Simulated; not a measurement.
# Te2OsSc6, r2SCAN: a self-consistent calculation at fixed positions

Program: an electronic-structure code (development build), plane waves with its own PAW datasets. The cell is strained, with displaced atoms. It was generated, and needn't be a real material.

## Input

Lengths are in Å, energies in eV and positions fractional. Keys for the starting density, mixing and convergence are left out.

```yaml
crystal:
  lattice:
    - [7.694046, 0.007232, 0.023689]
    - [-3.84076, 6.631129, -0.011906]
    - [0.012001, -3.6e-05, 3.885482]
  atoms:
    - { symbol: Te, position: [0.345111, 0.68424, 0.000144] }
    - { symbol: Te, position: [0.6338, 0.324872, 0.982192] }
    - { symbol: Os, position: [0.954002, 0.984156, 0.536348] }
    - { symbol: Sc, position: [0.619364, 0.043211, 0.465942] }
    - { symbol: Sc, position: [0.395799, 0.351689, 0.524239] }
    - { symbol: Sc, position: [0.031365, 0.676976, 0.479625] }
    - { symbol: Sc, position: [0.187815, 0.974032, 0.042637] }
    - { symbol: Sc, position: [0.761294, 0.716657, 0.959906] }
    - { symbol: Sc, position: [0.996711, 0.237417, 0.006908] }
kpoints:
  mp_grid: { grid: [3, 3, 5], shift: [0.0, 0.0, 0.0] }
magnetization:
  spin_polarized: false
scf:
  occupations: { method: fermi_dirac }
  lower_state_search: "off"
hamiltonian:
  pseudopotentials: { kind: paw }
  xc: r2scan
basis:
  ecutwfc: 500
```

## Result

- Free energy: -38235.6428 eV per cell, -4248.4048 eV per atom (its zero depends on the PAW datasets)
- Energy extrapolated to zero smearing: -38235.5177 eV per cell
- Valence electrons: 114
- k-points at the start of the run: 23
- Spin: not polarised

Electrons near each atom are the smooth valence density's integral over a sphere (radii in Å: Te 1.40, Os 1.40, Sc 1.40). The spheres may overlap, only waves up to 11 Å⁻¹ are summed, and the values aren't ionic charges.

| Atom | Electrons |
|---|---|
| Te 1 | 14.24 |
| Te 2 | 14.44 |
| Os 3 | 15.10 |
| Sc 4 | 9.51 |
| Sc 5 | 9.56 |
| Sc 6 | 9.66 |
| Sc 7 | 9.84 |
| Sc 8 | 9.86 |
| Sc 9 | 9.63 |

Long-wave Fourier components of the smooth valence density, as the integral over the cell of the density times exp(-iG·r), in electrons:

| h k l | d, Å | Re | Im |
|---|---|---|---|
| 1 0 0 | 6.661 | 5.13 | 2.63 |
| 1 -1 0 | 6.651 | 8.34 | -6.79 |
| 0 1 0 | 6.635 | 9.75 | 1.52 |
| 0 0 1 | 3.885 | 11.3 | 2.00 |
| 2 -1 0 | 3.847 | 18.5 | 4.18 |
| 1 1 0 | 3.838 | 23.7 | 11.5 |
| 1 -2 0 | 3.832 | 9.68 | 6.00 |
| 1 0 1 | 3.364 | -12.0 | -2.20 |
| 1 -1 1 | 3.363 | -7.01 | 5.96 |
| 0 1 -1 | 3.353 | -12.8 | 3.34 |
| 0 1 1 | 3.353 | -12.0 | -0.71 |
| 1 0 -1 | 3.349 | -5.07 | -2.15 |
| 1 -1 -1 | 3.347 | -6.84 | -5.96 |
| 2 0 0 | 3.331 | 7.26 | -1.60 |

This state isn't known to be the ground state.
